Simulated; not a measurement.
# Ba2S5Ti2, PBE: a self-consistent calculation at fixed positions

Program: an electronic-structure code (development build), plane waves with its own PAW datasets. The cell is a crystal's, with a point defect. It was generated, and needn't be a real material.

## Input

Lengths are in Å, energies in eV and positions fractional. Keys for the starting density, mixing and convergence are left out.

```yaml
crystal:
  lattice:
    - [6.591458, 0.104257, -0.034285]
    - [-3.20544, 5.679258, -0.000822]
    - [-0.029314, -0.017736, 5.708078]
  atoms:
    - { symbol: Ba, position: [0.687176, 0.366537, 0.249129] }
    - { symbol: Ba, position: [0.344233, 0.690569, 0.731542] }
    - { symbol: S, position: [0.180608, 0.868916, 0.270567] }
    - { symbol: S, position: [0.335941, 0.167853, 0.728762] }
    - { symbol: S, position: [0.162416, 0.355879, 0.30828] }
    - { symbol: S, position: [0.792071, 0.162261, 0.755996] }
    - { symbol: S, position: [0.839957, 0.669288, 0.741439] }
    - { symbol: Ti, position: [0.992066, 0.01391, 0.50297] }
    - { symbol: Ti, position: [0.998904, 0.00738, 0.018062] }
kpoints:
  mp_grid: { grid: [3, 3, 3], shift: [0.5, 0.0, 0.0] }
magnetization:
  spin_polarized: false
scf:
  occupations: { method: fermi_dirac }
  lower_state_search: "off"
hamiltonian:
  pseudopotentials: { kind: paw }
  xc: pbe
total_charge: 2
basis:
  ecutwfc: 420
```

## Result

- Free energy: -21438.8681 eV per cell, -2382.0965 eV per atom (its zero depends on the PAW datasets)
- Energy extrapolated to zero smearing: -21438.8120 eV per cell
- Valence electrons: 72
- k-points at the start of the run: 14
- Spin: not polarised

Electrons near each atom are the smooth valence density's integral over a sphere (radii in Å: Ba 1.40, S 1.32, Ti 1.40). The spheres may overlap, only waves up to 11 Å⁻¹ are summed, and the values aren't ionic charges.

| Atom | Electrons |
|---|---|
| Ba 1 | 7.26 |
| Ba 2 | 7.29 |
| S 3 | 5.35 |
| S 4 | 5.22 |
| S 5 | 5.32 |
| S 6 | 5.24 |
| S 7 | 5.26 |
| Ti 8 | 11.21 |
| Ti 9 | 10.81 |

Long-wave Fourier components of the smooth valence density, as its integral over the cell times exp(-iG·r), in electrons:

| h k l | d, Å | Re | Im |
|---|---|---|---|
| 1 0 0 | 5.791 | 19.7 | -2.83 |
| 0 1 0 | 5.729 | 15.7 | -4.46 |
| 0 0 1 | 5.708 | -3.94 | 4.35 |
| 1 -1 0 | 5.636 | 14.2 | -3.57 |
| 1 0 -1 | 4.090 | 0.66 | 6.43 |
| 0 1 -1 | 4.056 | 6.37 | -1.90 |
| 1 0 1 | 4.041 | -1.74 | -1.96 |
| 0 1 1 | 4.032 | -5.12 | 3.19 |
| 1 -1 -1 | 4.022 | 4.93 | -1.19 |
| 1 -1 1 | 3.999 | -5.77 | -1.57 |
| 1 1 0 | 3.350 | 20.2 | -2.45 |
| 2 -1 0 | 3.294 | 20.6 | 0.45 |
| 1 -2 0 | 3.260 | 13.9 | 1.93 |
| 1 1 -1 | 2.903 | 2.61 | 3.36 |

This state isn't known to be the ground state.
